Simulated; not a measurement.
# Se2PrRb, PBE +U with spin-orbit coupling: a self-consistent calculation at fixed positions

Program: an electronic-structure code (development build), plane waves with its own PAW datasets. The cell is strained, with displaced atoms. It was generated, and needn't be a real material.

## Input

Lengths are in Å, energies in eV and positions fractional. Keys for the starting density, mixing and convergence are left out.

```yaml
crystal:
  lattice:
    - [4.367712, -0.060578, -0.031613]
    - [-2.236318, 3.676005, 0.030433]
    - [-2.258614, 1.276125, 7.776795]
  atoms:
    - { symbol: Se, position: [0.232463, 0.773436, 0.713948] }
    - { symbol: Se, position: [0.774804, 0.241569, 0.300561] }
    - { symbol: Pr, position: [0.486647, 0.492544, 0.490486], spin: 2, spin_axis: [-0.19313, 0.97312, -0.12543] }
    - { symbol: Rb, position: [0.988006, 0.995234, 0.998439] }
kpoints:
  mp_grid: { grid: [5, 5, 3], shift: [0.0, 0.5, 0.0] }
magnetization:
  noncollinear: true
  spin_orbit: true
scf:
  occupations: { method: fermi_dirac }
hamiltonian:
  pseudopotentials: { kind: paw_fr }
  xc: pbe
  hubbard:
    projectors: all-electron-ortho-atomic
    sites: [{ species: Pr, l: f, u_eff: 7.1 }]
basis:
  ecutwfc: 420
```

## Result

- Free energy: -21153.5215 eV per cell, -5288.3804 eV per atom (its zero depends on the PAW datasets)
- Energy extrapolated to zero smearing: -21153.5215 eV per cell
- Valence electrons: 54
- k-points at the start of the run: 75
- Spin: spinor wavefunctions
- Total spin moment of the cell: about (-1.2, 0.8, 0.9) μB

Electrons near each atom are the smooth valence density's integral over a sphere (radii in Å: Se 1.40, Pr 1.40, Rb 1.40). The spheres may overlap, only waves up to 11 Å⁻¹ are summed, and the values aren't ionic charges. The spin moments are the program's own, under a smooth weight round each atom that overlaps its neighbours', so an atom can show some of a neighbour's spin and they needn't add up to the total.

| Atom | Electrons | Spin moment (x, y, z), μB |
|---|---|---|
| Se 1 | 15.10 | 0.01, -0.01, -0.01 |
| Se 2 | 15.18 | 0.01, 0.00, -0.01 |
| Pr 3 | 10.32 | -1.15, 0.72, 0.89 |
| Rb 4 | 7.48 | 0.00, 0.00, 0.00 |

Eigenvalues of the Hubbard occupation matrices (spin and orbital together):

- Pr 3 4f: 0.00 0.00 0.00 0.00 0.00 0.01 0.01 0.01 0.01 0.01 0.01 0.02 1.00 1.00

Long-wave Fourier components of the smooth valence density, as its integral over the cell times exp(-iG·r), in electrons:

| h k l | d, Å | Re | Im |
|---|---|---|---|
| 0 0 1 | 7.755 | -11.4 | -0.17 |
| 0 0 2 | 3.878 | -8.71 | 2.97 |
| 1 -1 -1 | 3.753 | -0.93 | 0.42 |
| 1 0 0 | 3.649 | 1.46 | -0.28 |
| 0 1 0 | 3.596 | 0.67 | -0.30 |
| 1 -1 0 | 3.589 | -11.7 | -0.10 |
| 1 0 -1 | 3.534 | -12.1 | -0.04 |
| 0 1 1 | 3.486 | -11.9 | 3.11 |
| 1 -1 -2 | 3.201 | 32.2 | 2.14 |
| 1 0 1 | 3.110 | 30.7 | -0.22 |
| 0 1 -1 | 3.078 | 30.8 | -0.01 |
| 1 -1 1 | 2.916 | 9.09 | -0.52 |
| 1 0 -2 | 2.908 | 7.22 | 1.00 |
| 0 1 2 | 2.880 | 7.82 | -1.95 |

This state isn't known to be the ground state. An open f shell has many self-consistent states, and a run often ends in a higher one.
